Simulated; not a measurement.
# Bi4C10Ge2, r2SCAN: a self-consistent calculation at fixed positions

Program: an electronic-structure code (development build), plane waves with its own PAW datasets. The cell is a known structure type with other elements put in, then strained and with its atoms displaced. It was generated, and needn't be a real material.

## Input

Lengths are in Å, energies in eV and positions fractional. Keys for the starting density, mixing and convergence are left out.

```yaml
crystal:
  lattice:
    - [-0.04705, 5.628201, 0.073694]
    - [8.001611, -2.881198, -0.145135]
    - [0.074316, -0.072124, -5.279627]
  atoms:
    - { symbol: Bi, position: [0.390782, 0.327284, 0.746193] }
    - { symbol: Bi, position: [0.604174, 0.66586, 0.251396] }
    - { symbol: Bi, position: [0.062407, 0.660399, 0.747244] }
    - { symbol: Bi, position: [0.938032, 0.3312, 0.254624] }
    - { symbol: C, position: [0.570941, 0.000851, 0.457917] }
    - { symbol: C, position: [0.425606, 0.999432, 0.973026] }
    - { symbol: C, position: [0.267333, 0.188689, 0.327021] }
    - { symbol: C, position: [0.734337, 0.809004, 0.824041] }
    - { symbol: C, position: [0.066958, 0.805325, 0.332066] }
    - { symbol: C, position: [0.946029, 0.199016, 0.827937] }
    - { symbol: Ge, position: [0.682398, 0.000573, 0.789136] }
    - { symbol: Ge, position: [0.306205, 0.992221, 0.294083] }
    - { symbol: C, position: [0.732579, 0.509314, 0.534191] }
    - { symbol: C, position: [0.269389, 0.501346, 0.034686] }
    - { symbol: C, position: [0.235663, 0.496004, 0.5174] }
    - { symbol: C, position: [0.774027, 0.511084, 0.027554] }
kpoints:
  mp_grid: { grid: [4, 3, 4], shift: [0.0, 0.0, 0.0] }
magnetization:
  spin_polarized: false
scf:
  occupations: { method: fermi_dirac }
  lower_state_search: "off"
hamiltonian:
  pseudopotentials: { kind: paw }
  xc: r2scan
basis:
  ecutwfc: 500
```

## Result

- Free energy: -60721.2190 eV per cell, -3795.0762 eV per atom (its zero depends on the PAW datasets)
- Energy extrapolated to zero smearing: -60721.0480 eV per cell
- Valence electrons: 128
- k-points at the start of the run: 26
- Spin: not polarised

Electrons near each atom are the smooth valence density's integral over a sphere (radii in Å: Bi 1.40, C 1.06, Ge 1.40). The spheres may overlap, only waves up to 11 Å⁻¹ are summed, and the values aren't ionic charges.

| Atom | Electrons |
|---|---|
| Bi 1 | 12.91 |
| Bi 2 | 12.98 |
| Bi 3 | 12.97 |
| Bi 4 | 12.92 |
| C 5 | 3.92 |
| C 6 | 3.82 |
| C 7 | 3.59 |
| C 8 | 3.59 |
| C 9 | 3.70 |
| C 10 | 3.55 |
| Ge 11 | 14.72 |
| Ge 12 | 15.11 |
| C 13 | 3.62 |
| C 14 | 3.56 |
| C 15 | 3.59 |
| C 16 | 3.56 |

Long-wave Fourier components of the smooth valence density, as its integral over the cell times exp(-iG·r), in electrons:

| h k l | d, Å | Re | Im |
|---|---|---|---|
| 0 1 0 | 7.975 | -2.77 | 0.35 |
| 1 -1 0 | 5.333 | -6.78 | 0.15 |
| 1 0 0 | 5.279 | -6.28 | -0.98 |
| 0 0 1 | 5.277 | -1.41 | -0.39 |
| 0 1 1 | 4.457 | 0.97 | -0.10 |
| 0 1 -1 | 4.346 | -0.82 | 0.24 |
| 0 2 0 | 3.987 | 10.5 | -0.56 |
| 1 -2 0 | 3.896 | -20.9 | 0.13 |
| 1 1 0 | 3.833 | -21.1 | -0.83 |
| 1 -1 -1 | 3.817 | 6.39 | 6.63 |
| 1 0 -1 | 3.762 | 6.51 | 6.57 |
| 1 0 1 | 3.703 | -6.78 | 6.09 |
| 1 -1 1 | 3.688 | -6.49 | 6.21 |
| 0 2 1 | 3.224 | 1.18 | -0.83 |

This state isn't known to be the ground state.
